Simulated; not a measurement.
# Si4Mg8, r2SCAN: a self-consistent calculation at fixed positions

Program: an electronic-structure code (development build), plane waves with its own PAW datasets. The cell is strained, with displaced atoms. It was generated, and needn't be a real material.

## Input

Lengths are in Å, energies in eV and positions fractional. Keys for the starting density, mixing and convergence are left out.

```yaml
crystal:
  lattice:
    - [-6.313641, -0.103951, -0.083117]
    - [0.083117, -0.02701, 6.020763]
    - [-3.011311, 6.332619, 2.941814]
  atoms:
    - { symbol: Si, position: [0.962303, 0.067093, 0.977358] }
    - { symbol: Si, position: [0.507644, 0.515907, 0.022844] }
    - { symbol: Si, position: [0.248024, 0.804042, 0.484065] }
    - { symbol: Si, position: [0.741615, 0.246626, 0.497589] }
    - { symbol: Mg, position: [0.558712, 0.080307, 0.252618] }
    - { symbol: Mg, position: [0.130228, 0.647945, 0.258931] }
    - { symbol: Mg, position: [0.927863, 0.829303, 0.710809] }
    - { symbol: Mg, position: [0.406066, 0.437188, 0.725593] }
    - { symbol: Mg, position: [0.93305, 0.353941, 0.707586] }
    - { symbol: Mg, position: [0.386305, 0.862176, 0.750027] }
    - { symbol: Mg, position: [0.620873, 0.580454, 0.252447] }
    - { symbol: Mg, position: [0.158303, 0.151805, 0.21021] }
kpoints:
  mp_grid: { grid: [3, 4, 3], shift: [0.5, 0.0, 0.5] }
magnetization:
  spin_polarized: false
scf:
  occupations: { method: fermi_dirac }
  lower_state_search: "off"
hamiltonian:
  pseudopotentials: { kind: paw }
  xc: r2scan
basis:
  ecutwfc: 500
```

## Result

- Free energy: -17964.9223 eV per cell, -1497.0769 eV per atom (its zero depends on the PAW datasets)
- Energy extrapolated to zero smearing: -17964.9107 eV per cell
- Valence electrons: 96
- k-points at the start of the run: 19
- Spin: not polarised

Electrons near each atom are the smooth valence density's integral over a sphere (radii in Å: Si 1.40, Mg 1.40). The spheres may overlap, only waves up to 11 Å⁻¹ are summed, and the values aren't ionic charges.

| Atom | Electrons |
|---|---|
| Si 1 | 3.38 |
| Si 2 | 3.52 |
| Si 3 | 3.81 |
| Si 4 | 3.36 |
| Mg 5 | 9.28 |
| Mg 6 | 8.97 |
| Mg 7 | 9.16 |
| Mg 8 | 8.95 |
| Mg 9 | 9.23 |
| Mg 10 | 9.00 |
| Mg 11 | 9.15 |
| Mg 12 | 9.07 |

Long-wave Fourier components of the smooth valence density, as the integral over the cell of the density times exp(-iG·r), in electrons:

| h k l | d, Å | Re | Im |
|---|---|---|---|
| 0 0 1 | 6.395 | -4.48 | -0.78 |
| 1 0 0 | 5.734 | -1.99 | -6.92 |
| 1 0 1 | 5.586 | -3.05 | 4.40 |
| 0 1 0 | 5.466 | -2.87 | 2.76 |
| 0 1 1 | 5.426 | -1.66 | -4.73 |
| 1 -1 0 | 4.415 | -1.13 | -1.76 |
| 1 1 1 | 4.297 | -0.78 | 3.67 |
| 1 -1 -1 | 3.661 | 14.6 | 2.05 |
| 1 1 0 | 3.616 | 5.92 | -3.19 |
| 1 -1 1 | 3.606 | 1.95 | 1.79 |
| 1 0 -1 | 3.588 | -0.59 | -7.19 |
| 1 1 2 | 3.520 | 5.00 | 1.63 |
| 0 1 -1 | 3.495 | 5.11 | 0.26 |
| 1 0 2 | 3.480 | 2.81 | 1.27 |

This state isn't known to be the ground state.
